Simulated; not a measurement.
# InAg2, a composed functional: a self-consistent calculation at fixed positions

Program: an electronic-structure code (development build), plane waves with its own PAW datasets. The cell is a crystal's, with a point defect. It was generated, and needn't be a real material.

## Input

Lengths are in Å, energies in eV and positions fractional. Keys for the starting density, mixing and convergence are left out.

```yaml
crystal:
  lattice:
    - [-0.011917, 3.520556, 3.542127]
    - [3.533932, -0.019898, 3.550108]
    - [3.526671, 3.521275, -0.012636]
  atoms:
    - { symbol: In, position: [0.54726, 0.529045, 0.382149] }
    - { symbol: Ag, position: [0.209974, 0.325142, 0.287985] }
    - { symbol: Ag, position: [0.82214, 0.77367, 0.675817] }
kpoints:
  mp_grid: { grid: [3, 3, 3], shift: [0, 0, 0] }
magnetization:
  spin_polarized: false
scf:
  occupations: { method: fermi_dirac }
hamiltonian:
  pseudopotentials: { kind: paw }
  xc:
    exchange: hjs_pbesol
    correlation: pbesol
    exx: { coeff: 0.151, omega: 0.29 }
basis:
  ecutwfc: 420
```

## Result

The hybrid ran on the mesh above. Its free energy and density were then corrected to a 5×5×5 mesh, by adding the change that a PBEsol run showed between the two meshes.

- Free energy: -20608.8201 eV per cell, -6869.6067 eV per atom (its zero depends on the PAW datasets)
- Valence electrons: 51
- k-points at the start of the run: 14
- Spin: not polarised

Electrons near each atom are the smooth valence density's integral over a sphere (radii in Å: In 1.40, Ag 1.40). The spheres may overlap, only waves up to 11 Å⁻¹ are summed, and the values aren't ionic charges.

| Atom | Electrons |
|---|---|
| In 1 | 11.37 |
| Ag 2 | 17.96 |
| Ag 3 | 17.91 |

Long-wave Fourier components of the smooth valence density, as the integral over the cell of the density times exp(-iG·r), in electrons:

| h k l | d, Å | Re | Im |
|---|---|---|---|
| 0 1 0 | 4.101 | -13.8 | 3.18 |
| 0 0 1 | 4.090 | -17.2 | -7.50 |
| 1 0 0 | 4.089 | 1.46 | 1.69 |
| 1 1 1 | 4.070 | -4.34 | -3.85 |
| 1 1 0 | 3.552 | -17.7 | 7.08 |
| 0 1 1 | 3.536 | -16.6 | 9.35 |
| 1 0 1 | 3.531 | -20.3 | 3.33 |
| 0 1 -1 | 2.512 | 23.3 | -13.9 |
| 1 0 -1 | 2.508 | 19.4 | -8.96 |
| 1 -1 0 | 2.505 | 24.7 | 3.21 |
| 1 2 1 | 2.505 | 23.2 | -11.3 |
| 2 1 1 | 2.497 | 25.8 | -8.48 |
| 1 1 2 | 2.492 | 21.9 | 1.85 |
| 1 2 0 | 2.144 | -4.50 | 3.54 |

This state isn't known to be the ground state.
